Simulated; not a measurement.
# As2I6, PBE: a self-consistent calculation at fixed positions

Program: an electronic-structure code (development build), plane waves with its own PAW datasets. The cell is a known structure type with other elements put in, then strained and with its atoms displaced. It was generated, and needn't be a real material.

## Input

Lengths are in Å, energies in eV and positions fractional. Keys for the starting density, mixing and convergence are left out.

```yaml
crystal:
  lattice:
    - [7.312123, 0.002097, 0.001323]
    - [-3.654245, 6.329729, 1.0e-06]
    - [0.001196, 0.000691, 6.600679]
  atoms:
    - { symbol: As, position: [0.966685, 0.997772, 0.017927] }
    - { symbol: As, position: [0.02401, 0.011614, 0.513832] }
    - { symbol: I, position: [0.301738, 0.308738, 0.246907] }
    - { symbol: I, position: [0.005949, 0.315673, 0.760237] }
    - { symbol: I, position: [0.675949, 0.004581, 0.231785] }
    - { symbol: I, position: [0.722725, 0.706987, 0.755348] }
    - { symbol: I, position: [0.003484, 0.695852, 0.246391] }
    - { symbol: I, position: [0.324774, 0.016488, 0.755208] }
kpoints:
  mp_grid: { grid: [3, 3, 3], shift: [0.0, 0.0, 0.0] }
magnetization:
  spin_polarized: false
scf:
  occupations: { method: fermi_dirac }
  lower_state_search: "off"
hamiltonian:
  pseudopotentials: { kind: paw }
  xc: pbe
basis:
  ecutwfc: 420
```

## Result

- Free energy: -54790.4599 eV per cell, -6848.8075 eV per atom (its zero depends on the PAW datasets)
- Energy extrapolated to zero smearing: -54790.4599 eV per cell
- Valence electrons: 132
- k-points at the start of the run: 14
- Spin: not polarised

Electrons near each atom are the smooth valence density's integral over a sphere (radii in Å: As 1.40, I 1.40). The spheres may overlap, only waves up to 11 Å⁻¹ are summed, and the values aren't ionic charges.

| Atom | Electrons |
|---|---|
| As 1 | 13.92 |
| As 2 | 13.80 |
| I 3 | 15.09 |
| I 4 | 15.07 |
| I 5 | 15.09 |
| I 6 | 15.13 |
| I 7 | 15.07 |
| I 8 | 15.06 |

Long-wave Fourier components of the smooth valence density, as its integral over the cell times exp(-iG·r), in electrons:

| h k l | d, Å | Re | Im |
|---|---|---|---|
| 0 0 1 | 6.601 | 4.26 | -0.30 |
| 1 0 0 | 6.334 | 35.3 | 0.42 |
| 0 1 0 | 6.331 | 36.0 | -1.91 |
| 1 -1 0 | 6.330 | 32.9 | -0.14 |
| 1 0 1 | 4.571 | -1.39 | 6.97 |
| 0 1 1 | 4.569 | 1.88 | 0.75 |
| 1 -1 1 | 4.569 | 0.69 | 5.64 |
| 1 0 -1 | 4.569 | 1.36 | 3.88 |
| 0 1 -1 | 4.569 | 0.73 | 0.56 |
| 1 -1 -1 | 4.568 | -2.28 | 3.71 |
| 1 1 0 | 3.656 | -17.9 | 3.83 |
| 2 -1 0 | 3.656 | -5.91 | 1.51 |
| 1 -2 0 | 3.654 | -13.0 | -0.14 |
| 0 0 2 | 3.300 | -44.5 | -4.73 |

This state isn't known to be the ground state.
